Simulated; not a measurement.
# Co2O4Ag2, r2SCAN: a self-consistent calculation at fixed positions

Program: an electronic-structure code (development build), plane waves with its own PAW datasets. The cell is a known structure type with other elements put in, at an estimated volume. It was generated, and needn't be a real material.

## Input

Lengths are in Å, energies in eV and positions fractional. Keys for the starting density, mixing and convergence are left out.

```yaml
crystal:
  lattice:
    - [1.488262, 2.577744, 0.0]
    - [-1.488262, 2.577744, 0.0]
    - [0.0, 0.0, 12.140183]
  atoms:
    - { symbol: Co, position: [0.0, 0.0, 0.0], spin: 3.0 }
    - { symbol: Co, position: [0.0, 0.0, 0.5], spin: 3.0 }
    - { symbol: O, position: [0.33333, 0.33334, 0.08333] }
    - { symbol: O, position: [0.66667, 0.66666, 0.58333] }
    - { symbol: O, position: [0.33333, 0.33334, 0.41667] }
    - { symbol: O, position: [0.66667, 0.66666, 0.91667] }
    - { symbol: Ag, position: [0.33333, 0.33334, 0.25] }
    - { symbol: Ag, position: [0.66667, 0.66666, 0.75] }
kpoints:
  mp_grid: { grid: [7, 7, 2], shift: [0.0, 0.0, 0.5] }
magnetization:
  spin_polarized: true
scf:
  occupations: { method: fermi_dirac, width: 0.033 }
hamiltonian:
  pseudopotentials: { kind: paw }
  xc: r2scan
basis:
  ecutwfc: 500
```

## Result

- Free energy: -27742.2512 eV per cell, -3467.7814 eV per atom (its zero depends on the PAW datasets)
- Energy extrapolated to zero smearing: -27742.2512 eV per cell
- Valence electrons: 96
- k-points at the start of the run: 49 (the crystal's symmetry wasn't imposed)
- Spin: collinear, with every site's spin moment under 0.01 μB

Electrons near each atom are the smooth valence density's integral over a sphere (radii in Å: Co 1.39, O 0.95, Ag 1.40). The spheres may overlap, only waves up to 11 Å⁻¹ are summed, and the values aren't ionic charges.

| Atom | Electrons |
|---|---|
| Co 1 | 17.09 |
| Co 2 | 17.09 |
| O 3 | 5.69 |
| O 4 | 5.69 |
| O 5 | 5.69 |
| O 6 | 5.69 |
| Ag 7 | 18.21 |
| Ag 8 | 18.21 |

Long-wave Fourier components of the smooth valence density, as its integral over the cell times exp(-iG·r), in electrons:

| h k l | d, Å | Re | Im |
|---|---|---|---|
| 0 0 2 | 6.070 | 8.29 | 0.00 |
| 0 0 4 | 3.035 | 41.6 | 0.00 |
| 0 1 0 | 2.578 | 3.86 | 0.00 |
| 1 0 0 | 2.578 | 3.87 | 0.00 |
| 1 1 0 | 2.578 | 3.87 | 0.00 |
| 0 1 1 | 2.522 | -25.6 | 0.00 |
| 0 1 -1 | 2.522 | 25.6 | 0.00 |
| 1 0 1 | 2.522 | -25.6 | 0.00 |
| 1 0 -1 | 2.522 | 25.6 | 0.00 |
| 1 1 1 | 2.522 | 25.6 | 0.00 |
| 1 1 -1 | 2.522 | -25.6 | 0.00 |
| 0 1 2 | 2.373 | 28.4 | 0.00 |
| 0 1 -2 | 2.373 | 28.4 | 0.00 |
| 1 0 2 | 2.373 | 28.4 | 0.00 |

This state isn't known to be the ground state.
